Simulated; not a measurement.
# K2Cl2O4, r2SCAN: a self-consistent calculation at fixed positions

Program: an electronic-structure code (development build), plane waves with its own PAW datasets. The cell is a slab in vacuum. It was generated, and needn't be a real material.

## Input

Lengths are in Å, energies in eV and positions fractional. Keys for the starting density, mixing and convergence are left out.

```yaml
crystal:
  lattice:
    - [7.508795, 0.0, 0.0]
    - [0.023733, -4.423799, 0.0]
    - [0.0, 0.0, 12.118581]
  atoms:
    - { symbol: K, position: [0.009793, 0.00772, 0.258362] }
    - { symbol: K, position: [0.477096, 0.992684, 0.275173] }
    - { symbol: Cl, position: [0.741029, 0.531837, 0.081279] }
    - { symbol: Cl, position: [0.245636, 0.423245, 0.090773] }
    - { symbol: O, position: [0.71738, 0.453306, 0.309236] }
    - { symbol: O, position: [0.242558, 0.581479, 0.226347] }
    - { symbol: O, position: [0.22552, 0.141186, 0.072667] }
    - { symbol: O, position: [0.736642, 0.87464, 0.08491] }
kpoints:
  mp_grid: { grid: [3, 4, 1], shift: [0.5, 0.0, 0.0] }
magnetization:
  spin_polarized: false
scf:
  occupations: { method: fermi_dirac }
  lower_state_search: "off"
hamiltonian:
  pseudopotentials: { kind: paw }
  xc: r2scan
basis:
  ecutwfc: 500
```

## Result

- Free energy: -7515.6580 eV per cell, -939.4572 eV per atom (its zero depends on the PAW datasets)
- Energy extrapolated to zero smearing: -7515.5271 eV per cell
- Valence electrons: 56
- k-points at the start of the run: 7
- Spin: not polarised

Electrons near each atom are the smooth valence density's integral over a sphere (radii in Å: K 1.40, Cl 1.28, O 0.95). The spheres may overlap, only waves up to 11 Å⁻¹ are summed, and the values aren't ionic charges.

| Atom | Electrons |
|---|---|
| K 1 | 7.82 |
| K 2 | 7.82 |
| Cl 3 | 6.81 |
| Cl 4 | 8.32 |
| O 5 | 5.32 |
| O 6 | 5.57 |
| O 7 | 6.29 |
| O 8 | 5.79 |

Long-wave Fourier components of the smooth valence density, as the integral over the cell of the density times exp(-iG·r), in electrons:

| h k l | d, Å | Re | Im |
|---|---|---|---|
| 0 0 1 | 12.119 | 18.8 | -40.9 |
| 1 0 0 | 7.509 | -0.68 | -1.27 |
| 1 0 1 | 6.383 | -0.18 | -1.99 |
| 1 0 -1 | 6.383 | 3.13 | -3.31 |
| 0 0 2 | 6.059 | -12.8 | -14.1 |
| 1 0 2 | 4.715 | -4.25 | 0.20 |
| 1 0 -2 | 4.715 | 5.13 | 4.92 |
| 0 1 0 | 4.424 | 1.07 | -0.47 |
| 0 1 1 | 4.156 | -0.93 | -2.48 |
| 0 1 -1 | 4.156 | -2.00 | 1.64 |
| 0 0 3 | 4.040 | 6.93 | -0.29 |
| 1 1 0 | 3.821 | -4.86 | -2.77 |
| 1 -1 0 | 3.803 | 7.19 | -0.54 |
| 2 0 0 | 3.754 | -15.9 | -4.55 |

This state isn't known to be the ground state.
